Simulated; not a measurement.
# Mn6Gd2, r2SCAN +U: a self-consistent calculation at fixed positions

Program: an electronic-structure code (development build), plane waves with its own PAW datasets. The cell is a known structure type with other elements put in, at an estimated volume. It was generated, and needn't be a real material.

## Input

Lengths are in Å, energies in eV and positions fractional. Keys for the starting density, mixing and convergence are left out.

```yaml
crystal:
  lattice:
    - [5.05155123, 0.0, 0.0]
    - [0.0, 5.05155123, 0.0]
    - [0.0, 0.0, 5.05155123]
  atoms:
    - { symbol: Mn, position: [0.25, 0.0, 0.5], spin: 4.5 }
    - { symbol: Mn, position: [0.5, 0.75, 0.0], spin: -4.5 }
    - { symbol: Mn, position: [0.75, 0.0, 0.5], spin: 4.5 }
    - { symbol: Mn, position: [0.5, 0.25, 0.0], spin: -4.5 }
    - { symbol: Mn, position: [0.0, 0.5, 0.75], spin: 4.5 }
    - { symbol: Mn, position: [0.0, 0.5, 0.25], spin: -4.5 }
    - { symbol: Gd, position: [0.0, 0.0, 0.0], spin: 7.0 }
    - { symbol: Gd, position: [0.5, 0.5, 0.5], spin: -7.0 }
kpoints:
  mp_grid: { grid: [4, 4, 4], shift: [0.5, 0.5, 0.5] }
magnetization:
  spin_polarized: true
scf:
  occupations: { method: fermi_dirac }
hamiltonian:
  pseudopotentials: { kind: paw }
  xc: r2scan
  hubbard:
    projectors: all-electron-ortho-atomic
    sites:
      - { species: Gd, l: f, u_eff: 2.73 }
      - { species: Mn, l: d, u_eff: 3.45 }
basis:
  ecutwfc: 500
```

## Result

- Free energy: -42105.5026 eV per cell, -5263.1878 eV per atom (its zero depends on the PAW datasets)
- Energy extrapolated to zero smearing: -42105.4563 eV per cell
- Valence electrons: 126
- k-points at the start of the run: 8
- Spin: collinear
- Total spin moment of the cell: about -9.9 μB

Electrons near each atom are the smooth valence density's integral over a sphere (radii in Å: Mn 1.40, Gd 1.40). The spheres may overlap, only waves up to 11 Å⁻¹ are summed, and the values aren't ionic charges. The spin moments are the program's own, from other spheres that don't overlap.

| Atom | Electrons | Spin moment, μB |
|---|---|---|
| Mn 1 | 14.37 | -4.09 |
| Mn 2 | 14.37 | -4.09 |
| Mn 3 | 14.37 | -4.09 |
| Mn 4 | 14.37 | -4.09 |
| Mn 5 | 14.37 | -4.09 |
| Mn 6 | 14.37 | -4.09 |
| Gd 7 | 16.27 | 7.41 |
| Gd 8 | 16.27 | 7.41 |

Long-wave Fourier components of the smooth valence density, as its integral over the cell times exp(-iG·r), in electrons:

| h k l | d, Å | Re | Im |
|---|---|---|---|
| 0 1 1 | 3.572 | 1.24 | 0.00 |
| 0 1 -1 | 3.572 | 1.24 | 0.00 |
| 1 0 1 | 3.572 | 1.24 | 0.00 |
| 1 0 -1 | 3.572 | 1.24 | 0.00 |
| 1 1 0 | 3.572 | 1.24 | 0.00 |
| 1 -1 0 | 3.572 | 1.24 | 0.00 |
| 0 0 2 | 2.526 | 35.9 | 0.00 |
| 0 2 0 | 2.526 | 35.9 | 0.00 |
| 2 0 0 | 2.526 | 35.9 | 0.00 |
| 0 1 2 | 2.259 | 33.5 | 0.00 |
| 0 1 -2 | 2.259 | 33.5 | 0.00 |
| 0 2 1 | 2.259 | -33.5 | 0.00 |
| 0 2 -1 | 2.259 | -33.5 | 0.00 |
| 1 0 2 | 2.259 | -33.5 | 0.00 |

This state isn't known to be the ground state.
